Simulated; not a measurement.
# Sc2Ge6, a composed functional: a self-consistent calculation at fixed positions

Program: an electronic-structure code (development build), plane waves with its own PAW datasets. The cell is disordered. It was generated, and needn't be a real material.

## Input

Lengths are in Å, energies in eV and positions fractional. Keys for the starting density, mixing and convergence are left out.

```yaml
crystal:
  lattice:
    - [6.083023, 0.613588, 1.142402]
    - [1.675812, 5.69642, 0.154456]
    - [0.158174, 0.752698, 5.453293]
  atoms:
    - { symbol: Sc, position: [0.726026, 0.847268, 0.739783] }
    - { symbol: Sc, position: [0.345604, 0.141783, 0.209401] }
    - { symbol: Ge, position: [0.731404, 0.641555, 0.275584] }
    - { symbol: Ge, position: [0.798948, 0.171534, 0.271619] }
    - { symbol: Ge, position: [0.231723, 0.732219, 0.499503] }
    - { symbol: Ge, position: [0.136712, 0.869357, 0.962473] }
    - { symbol: Ge, position: [0.850393, 0.307281, 0.726466] }
    - { symbol: Ge, position: [0.290746, 0.291663, 0.699577] }
kpoints:
  mp_grid: { grid: [3, 4, 4], shift: [0.0, 0.0, 0.0] }
magnetization:
  spin_polarized: false
scf:
  occupations: { method: fermi_dirac }
  lower_state_search: "off"
hamiltonian:
  pseudopotentials: { kind: paw }
  xc:
    exchange: { pbe: { weight: 1.0, kappa: 0.712, mu: 0.1233 } }
    correlation: pbesol
basis:
  ecutwfc: 420
```

## Result

- Free energy: -29739.8550 eV per cell, -3717.4819 eV per atom (its zero depends on the PAW datasets)
- Energy extrapolated to zero smearing: -29739.7664 eV per cell
- Valence electrons: 106
- k-points at the start of the run: 26
- Spin: not polarised

Electrons near each atom are the smooth valence density's integral over a sphere (radii in Å: Sc 1.40, Ge 1.40). The spheres may overlap, only waves up to 11 Å⁻¹ are summed, and the values aren't ionic charges.

| Atom | Electrons |
|---|---|
| Sc 1 | 9.39 |
| Sc 2 | 9.40 |
| Ge 3 | 12.71 |
| Ge 4 | 12.77 |
| Ge 5 | 12.76 |
| Ge 6 | 12.75 |
| Ge 7 | 12.69 |
| Ge 8 | 12.87 |

Long-wave Fourier components of the smooth valence density, as its integral over the cell times exp(-iG·r), in electrons:

| h k l | d, Å | Re | Im |
|---|---|---|---|
| 1 0 0 | 5.674 | 9.42 | 1.94 |
| 0 1 0 | 5.483 | 8.37 | -3.05 |
| 0 0 1 | 5.346 | -7.87 | 2.64 |
| 1 1 0 | 4.898 | 6.80 | -5.03 |
| 1 0 1 | 4.288 | 15.5 | 6.29 |
| 1 1 1 | 4.120 | -5.55 | -5.98 |
| 0 1 1 | 4.012 | 16.8 | -3.67 |
| 0 1 -1 | 3.667 | 5.48 | 3.20 |
| 1 0 -1 | 3.588 | -6.52 | -6.49 |
| 1 -1 0 | 3.391 | -2.53 | -7.52 |
| 1 1 -1 | 3.254 | 5.56 | 0.53 |
| 2 1 0 | 2.985 | 35.4 | -6.95 |
| 1 -1 1 | 2.931 | -1.88 | -10.2 |
| 2 1 1 | 2.914 | 8.83 | 4.79 |

This state isn't known to be the ground state.
